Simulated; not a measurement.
# Se2O2Br2, PBE: a self-consistent calculation at fixed positions

Program: an electronic-structure code (development build), plane waves with its own PAW datasets. The cell is a known structure type with other elements put in, at an estimated volume. It was generated, and needn't be a real material.

## Input

Lengths are in Å, energies in eV and positions fractional. Keys for the starting density, mixing and convergence are left out.

```yaml
crystal:
  lattice:
    - [3.691373, 0.0, 0.0]
    - [0.0, 3.292059, 0.0]
    - [0.0, 0.0, 7.885078]
  atoms:
    - { symbol: Se, position: [0.0, 0.5, 0.113] }
    - { symbol: Se, position: [0.5, 0.0, 0.887] }
    - { symbol: O, position: [0.0, 0.0, 0.98] }
    - { symbol: O, position: [0.5, 0.5, 0.02] }
    - { symbol: Br, position: [0.0, 0.0, 0.336] }
    - { symbol: Br, position: [0.5, 0.5, 0.664] }
kpoints:
  mp_grid: { grid: [5, 6, 3], shift: [0.5, 0.5, 0.0] }
magnetization:
  spin_polarized: false
scf:
  occupations: { method: fermi_dirac }
  lower_state_search: "off"
hamiltonian:
  pseudopotentials: { kind: paw }
  xc: pbe
basis:
  ecutwfc: 420
```

## Result

- Free energy: -17629.0815 eV per cell, -2938.1803 eV per atom (its zero depends on the PAW datasets)
- Energy extrapolated to zero smearing: -17629.0354 eV per cell
- Valence electrons: 58
- k-points at the start of the run: 18
- Spin: not polarised

Electrons near each atom are the smooth valence density's integral over a sphere (radii in Å: Se 1.40, O 0.95, Br 1.40). The spheres may overlap, only waves up to 11 Å⁻¹ are summed, and the values aren't ionic charges.

| Atom | Electrons |
|---|---|
| Se 1 | 15.81 |
| Se 2 | 15.81 |
| O 3 | 5.83 |
| O 4 | 5.83 |
| Br 5 | 6.22 |
| Br 6 | 6.22 |

Long-wave Fourier components of the smooth valence density, as its integral over the cell times exp(-iG·r), in electrons:

| h k l | d, Å | Re | Im |
|---|---|---|---|
| 0 0 1 | 7.885 | 27.5 | 0.00 |
| 0 0 2 | 3.942 | 9.37 | 0.00 |
| 1 0 1 | 3.343 | 0.00 | -19.6 |
| 1 0 -1 | 3.343 | 0.00 | 19.6 |
| 0 1 1 | 3.038 | 0.00 | 10.2 |
| 0 1 -1 | 3.038 | 0.00 | -10.2 |
| 1 0 2 | 2.695 | 0.00 | -13.8 |
| 1 0 -2 | 2.695 | 0.00 | 13.8 |
| 0 0 3 | 2.628 | 1.27 | 0.00 |
| 0 1 2 | 2.527 | 0.00 | 24.3 |
| 0 1 -2 | 2.527 | 0.00 | -24.3 |
| 1 1 0 | 2.457 | -7.59 | 0.00 |
| 1 -1 0 | 2.457 | -7.59 | 0.00 |
| 1 1 1 | 2.346 | -8.03 | 0.00 |

This state isn't known to be the ground state.
